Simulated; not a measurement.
# Sb2Ni2F4O4S, PBE: a self-consistent calculation at fixed positions

Program: an electronic-structure code (development build), plane waves with its own PAW datasets. The cell is a crystal's, with a point defect. It was generated, and needn't be a real material.

## Input

Lengths are in Å, energies in eV and positions fractional. Keys for the starting density, mixing and convergence are left out.

```yaml
crystal:
  lattice:
    - [-0.002473, 5.248745, -0.010511]
    - [6.298772, -2.627342, 0.005743]
    - [1.396175, 0.010654, -5.648462]
  atoms:
    - { symbol: Sb, position: [0.192053, 0.010744, 0.742957] }
    - { symbol: Sb, position: [0.864028, 0.003483, 0.243412] }
    - { symbol: Ni, position: [0.561211, 0.508958, 0.000776], spin: 2.0 }
    - { symbol: Ni, position: [0.025264, 0.524298, 0.49977], spin: -2.0 }
    - { symbol: F, position: [0.746411, 0.402783, 0.80927] }
    - { symbol: F, position: [0.303889, 0.604067, 0.68697] }
    - { symbol: F, position: [0.268315, 0.616545, 0.186621] }
    - { symbol: F, position: [0.631116, 0.407733, 0.341986] }
    - { symbol: O, position: [0.221713, 0.217763, 0.029752] }
    - { symbol: O, position: [0.011504, 0.804131, 0.481567] }
    - { symbol: O, position: [0.828612, 0.807957, 0.970391] }
    - { symbol: O, position: [0.0013, 0.186724, 0.539517] }
    - { symbol: S, position: [0.020872, 0.516894, 0.962913] }
kpoints:
  mp_grid: { grid: [4, 3, 3], shift: [0.0, 0.5, 0.0] }
magnetization:
  spin_polarized: true
scf:
  occupations: { method: methfessel_paxton, width: 0.0101 }
hamiltonian:
  pseudopotentials: { kind: paw }
  xc: pbe
basis:
  ecutwfc: 420
```

## Result

- Free energy: -31044.0957 eV per cell, -2388.0074 eV per atom (its zero depends on the PAW datasets)
- Energy extrapolated to zero smearing: -31044.0957 eV per cell
- Valence electrons: 124
- k-points at the start of the run: 19
- Spin: collinear
- Total spin moment of the cell: about -0.3 μB

Electrons near each atom are the smooth valence density's integral over a sphere (radii in Å: Sb 1.40, Ni 1.38, F 0.96, O 0.95, S 1.32). The spheres may overlap, only waves up to 11 Å⁻¹ are summed, and the values aren't ionic charges. The spin moments are the program's own, from other spheres that don't overlap.

| Atom | Electrons | Spin moment, μB |
|---|---|---|
| Sb 1 | 13.03 | 0.00 |
| Sb 2 | 13.03 | 0.00 |
| Ni 3 | 17.67 | 1.35 |
| Ni 4 | 17.79 | -1.47 |
| F 5 | 6.80 | 0.01 |
| F 6 | 6.71 | -0.06 |
| F 7 | 6.70 | -0.02 |
| F 8 | 6.65 | 0.03 |
| O 9 | 5.61 | 0.04 |
| O 10 | 5.66 | -0.07 |
| O 11 | 5.64 | 0.05 |
| O 12 | 5.61 | -0.05 |
| S 13 | 5.71 | -0.04 |

Long-wave Fourier components of the smooth valence density, as its integral over the cell times exp(-iG·r), in electrons:

| h k l | d, Å | Re | Im |
|---|---|---|---|
| 0 1 0 | 6.114 | -25.9 | 3.64 |
| 0 0 1 | 5.649 | 3.10 | 2.15 |
| 1 -1 0 | 4.826 | 13.5 | -7.96 |
| 1 0 0 | 4.820 | 23.7 | -1.46 |
| 0 1 1 | 4.756 | -2.81 | -1.66 |
| 1 0 1 | 3.858 | -15.0 | 8.52 |
| 1 -1 -1 | 3.846 | 15.2 | 1.89 |
| 0 1 -1 | 3.727 | -3.88 | -0.03 |
| 1 -1 1 | 3.515 | 42.7 | -8.22 |
| 1 0 -1 | 3.501 | -41.1 | 6.72 |
| 1 -2 0 | 3.222 | 25.4 | 8.71 |
| 1 1 0 | 3.216 | 19.4 | -0.32 |
| 1 1 1 | 3.058 | 29.3 | -12.4 |
| 0 2 0 | 3.057 | 38.2 | -7.38 |

This state isn't known to be the ground state.
